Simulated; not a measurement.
# CuPrO2, PBEsol +U: a self-consistent calculation at fixed positions

Program: an electronic-structure code (development build), plane waves with its own PAW datasets. The cell is a known structure type with other elements put in, then strained and with its atoms displaced. It was generated, and needn't be a real material.

## Input

Lengths are in Å, energies in eV and positions fractional. Keys for the starting density, mixing and convergence are left out.

```yaml
crystal:
  lattice:
    - [1.955691, 3.161605, 0.067278]
    - [-1.873137, 3.113942, 0.064653]
    - [-0.023436, -1.973361, 5.719764]
  atoms:
    - { symbol: Cu, position: [0.00624, 0.997136, 0.00247], spin: 1.0 }
    - { symbol: Pr, position: [0.508393, 0.498767, 0.503455], spin: 2.0 }
    - { symbol: O, position: [0.101689, 0.110262, 0.323693], spin: 0.0 }
    - { symbol: O, position: [0.899736, 0.883743, 0.676489], spin: 0.0 }
kpoints:
  mp_grid: { grid: [6, 6, 3], shift: [0.0, 0.0, 0.0] }
magnetization:
  spin_polarized: true
scf:
  occupations: { method: tetrahedron }
hamiltonian:
  pseudopotentials: { kind: paw }
  xc: pbesol
  hubbard:
    projectors: atomic
    sites:
      - { species: Cu, l: d, u_eff: 3.93 }
      - { species: Pr, l: f, u_eff: 4.19 }
    double_counting: amf
basis:
  ecutwfc: 420
```

## Result

- Free energy: -14558.5164 eV per cell, -3639.6291 eV per atom (its zero depends on the PAW datasets)
- Valence electrons: 44
- k-points at the start of the run: 56
- Spin: collinear, with every site's spin moment under 0.01 μB

Electrons near each atom are the smooth valence density's integral over a sphere (radii in Å: Cu 1.40, Pr 1.40, O 0.95). The spheres may overlap, only waves up to 11 Å⁻¹ are summed, and the values aren't ionic charges.

| Atom | Electrons |
|---|---|
| Cu 1 | 18.84 |
| Pr 2 | 10.52 |
| O 3 | 5.68 |
| O 4 | 5.68 |

Long-wave Fourier components of the smooth valence density, as its integral over the cell times exp(-iG·r), in electrons:

| h k l | d, Å | Re | Im |
|---|---|---|---|
| 0 0 1 | 5.760 | 2.47 | -0.06 |
| 1 0 0 | 3.260 | 16.4 | -0.29 |
| 0 1 0 | 3.188 | 15.9 | 0.36 |
| 1 0 -1 | 3.064 | 22.0 | -0.53 |
| 1 1 -1 | 3.062 | 15.9 | 0.16 |
| 0 1 -1 | 3.005 | 22.4 | 0.69 |
| 1 1 0 | 2.987 | 22.1 | -0.53 |
| 0 0 2 | 2.880 | 14.4 | -0.68 |
| 1 0 1 | 2.654 | 11.0 | -1.06 |
| 0 1 1 | 2.614 | 10.6 | -0.17 |
| 1 1 -2 | 2.489 | 10.3 | 0.01 |
| 1 1 1 | 2.372 | 1.78 | -0.32 |
| 1 0 -2 | 2.362 | 1.91 | -0.05 |
| 0 1 -2 | 2.336 | 1.85 | 0.29 |

This state isn't known to be the ground state. An open f shell has many self-consistent states, and a run often ends in a higher one.
